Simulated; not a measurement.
# Na5ReO6, PBE: a self-consistent calculation at fixed positions

Program: an electronic-structure code (development build), plane waves with its own PAW datasets. The cell is disordered. It was generated, and needn't be a real material.

## Input

Lengths are in Å, energies in eV and positions fractional. Keys for the starting density, mixing and convergence are left out.

```yaml
crystal:
  lattice:
    - [5.234742, 0.195482, 0.64159]
    - [0.814079, 5.822349, 0.246207]
    - [1.36854, -0.67336, 4.540711]
  atoms:
    - { symbol: Na, position: [0.089592, 0.888569, 0.758465] }
    - { symbol: Na, position: [0.498666, 0.996655, 0.959238] }
    - { symbol: Na, position: [0.987959, 0.282566, 0.147175] }
    - { symbol: Na, position: [0.707579, 0.860382, 0.356961] }
    - { symbol: Na, position: [0.249793, 0.638381, 0.147257] }
    - { symbol: Re, position: [0.856878, 0.549779, 0.665563] }
    - { symbol: O, position: [0.619379, 0.394305, 0.076132] }
    - { symbol: O, position: [0.390103, 0.3256, 0.833257] }
    - { symbol: O, position: [0.635726, 0.221367, 0.521764] }
    - { symbol: O, position: [0.282596, 0.393795, 0.586866] }
    - { symbol: O, position: [0.596853, 0.528819, 0.389146] }
    - { symbol: O, position: [0.844555, 0.226599, 0.792713] }
kpoints:
  mp_grid: { grid: [4, 3, 4], shift: [0.0, 0.0, 0.0] }
magnetization:
  spin_polarized: false
scf:
  occupations: { method: fermi_dirac }
  lower_state_search: "off"
hamiltonian:
  pseudopotentials: { kind: paw }
  xc: pbe
basis:
  ecutwfc: 420
```

## Result

- Free energy: -21679.0068 eV per cell, -1806.5839 eV per atom (its zero depends on the PAW datasets)
- Energy extrapolated to zero smearing: -21678.8931 eV per cell
- Valence electrons: 96
- k-points at the start of the run: 26
- Spin: not polarised

Electrons near each atom are the smooth valence density's integral over a sphere (radii in Å: Na 1.40, Re 1.40, O 0.95). The spheres may overlap, only waves up to 11 Å⁻¹ are summed, and the values aren't ionic charges.

| Atom | Electrons |
|---|---|
| Na 1 | 8.67 |
| Na 2 | 8.66 |
| Na 3 | 9.07 |
| Na 4 | 8.82 |
| Na 5 | 8.83 |
| Re 6 | 13.69 |
| O 7 | 5.68 |
| O 8 | 5.70 |
| O 9 | 5.64 |
| O 10 | 5.58 |
| O 11 | 5.59 |
| O 12 | 5.71 |

Long-wave Fourier components of the smooth valence density, as the integral over the cell of the density times exp(-iG·r), in electrons:

| h k l | d, Å | Re | Im |
|---|---|---|---|
| 0 1 0 | 5.729 | -14.2 | -7.70 |
| 1 0 0 | 4.732 | -2.02 | 11.8 |
| 0 0 1 | 4.358 | 1.34 | 8.12 |
| 1 0 1 | 4.174 | -0.69 | -3.82 |
| 1 1 0 | 4.122 | 1.84 | 2.73 |
| 0 1 -1 | 3.737 | 1.80 | -7.34 |
| 1 1 1 | 3.468 | 2.20 | -6.04 |
| 1 -1 0 | 3.308 | -5.82 | -2.45 |
| 1 -1 1 | 3.286 | 8.89 | 3.28 |
| 0 1 1 | 3.250 | 11.8 | -1.84 |
| 0 2 0 | 2.864 | 0.82 | 11.7 |
| 1 2 0 | 2.732 | -8.80 | -0.53 |
| 1 0 -1 | 2.700 | -3.02 | -16.2 |
| 1 1 -1 | 2.674 | 7.07 | -3.18 |

This state isn't known to be the ground state.
